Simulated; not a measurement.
# Ta2Te2, a composed functional with spin-orbit coupling: a self-consistent calculation at fixed positions

Program: an electronic-structure code (development build), plane waves with its own PAW datasets. The cell is a known structure type with other elements put in, then strained and with its atoms displaced. It was generated, and needn't be a real material.

## Input

Lengths are in Å, energies in eV and positions fractional. Keys for the starting density, mixing and convergence are left out.

```yaml
crystal:
  lattice:
    - [0.018364, 3.680956, -0.046963]
    - [3.857968, 0.018364, 0.129823]
    - [1.716002, 1.930027, -6.465217]
  atoms:
    - { symbol: Ta, position: [0.997642, 0.0119, 0.995724] }
    - { symbol: Ta, position: [0.675102, 0.275015, 0.516916] }
    - { symbol: Te, position: [0.55873, 0.485156, 0.965001] }
    - { symbol: Te, position: [0.179604, 0.798635, 0.527237] }
kpoints:
  mp_grid: { grid: [3, 3, 2], shift: [0, 0, 0] }
magnetization:
  noncollinear: true
  spin_orbit: true
scf:
  occupations: { method: fermi_dirac }
hamiltonian:
  pseudopotentials: { kind: paw_fr }
  xc:
    exchange: pbe
    correlation: pbe
    exx: { coeff: 0.438, omega: 0.114 }
basis:
  ecutwfc: 420
```

## Result

The hybrid ran on the mesh above. Its free energy and density were then corrected to a 5×5×3 mesh, by adding the change that a PBE run showed between the two meshes.

- Free energy: -33809.5717 eV per cell, -8452.3929 eV per atom (its zero depends on the PAW datasets)
- Valence electrons: 58
- k-points at the start of the run: 10
- Spin: spinor wavefunctions, with every site's spin moment under 0.01 μB

Electrons near each atom are the smooth valence density's integral over a sphere (radii in Å: Ta 1.40, Te 1.40). The spheres may overlap, only waves up to 11 Å⁻¹ are summed, and the values aren't ionic charges.

| Atom | Electrons |
|---|---|
| Ta 1 | 11.16 |
| Ta 2 | 11.13 |
| Te 3 | 14.49 |
| Te 4 | 14.45 |

Long-wave Fourier components of the smooth valence density, as its integral over the cell times exp(-iG·r), in electrons:

| h k l | d, Å | Re | Im |
|---|---|---|---|
| 0 0 1 | 6.494 | -0.07 | 6.89 |
| 0 1 0 | 3.763 | -0.83 | 0.81 |
| 0 1 1 | 3.626 | -5.40 | -5.79 |
| 1 0 1 | 3.565 | -2.89 | 5.02 |
| 1 0 0 | 3.517 | -1.20 | 1.19 |
| 0 0 2 | 3.247 | 32.4 | -0.21 |
| 0 1 -1 | 2.980 | -3.88 | -2.43 |
| 1 0 2 | 2.840 | -3.49 | -3.09 |
| 0 1 2 | 2.785 | 1.47 | -3.03 |
| 1 0 -1 | 2.769 | -3.23 | 7.07 |
| 1 1 1 | 2.675 | 0.12 | -1.53 |
| 1 -1 0 | 2.646 | 2.34 | -12.0 |
| 1 -1 1 | 2.508 | 23.6 | 5.55 |
| 1 1 0 | 2.499 | 25.0 | 0.18 |

A later search on this cell and these settings reached a lower state, so the state above isn't the ground state.
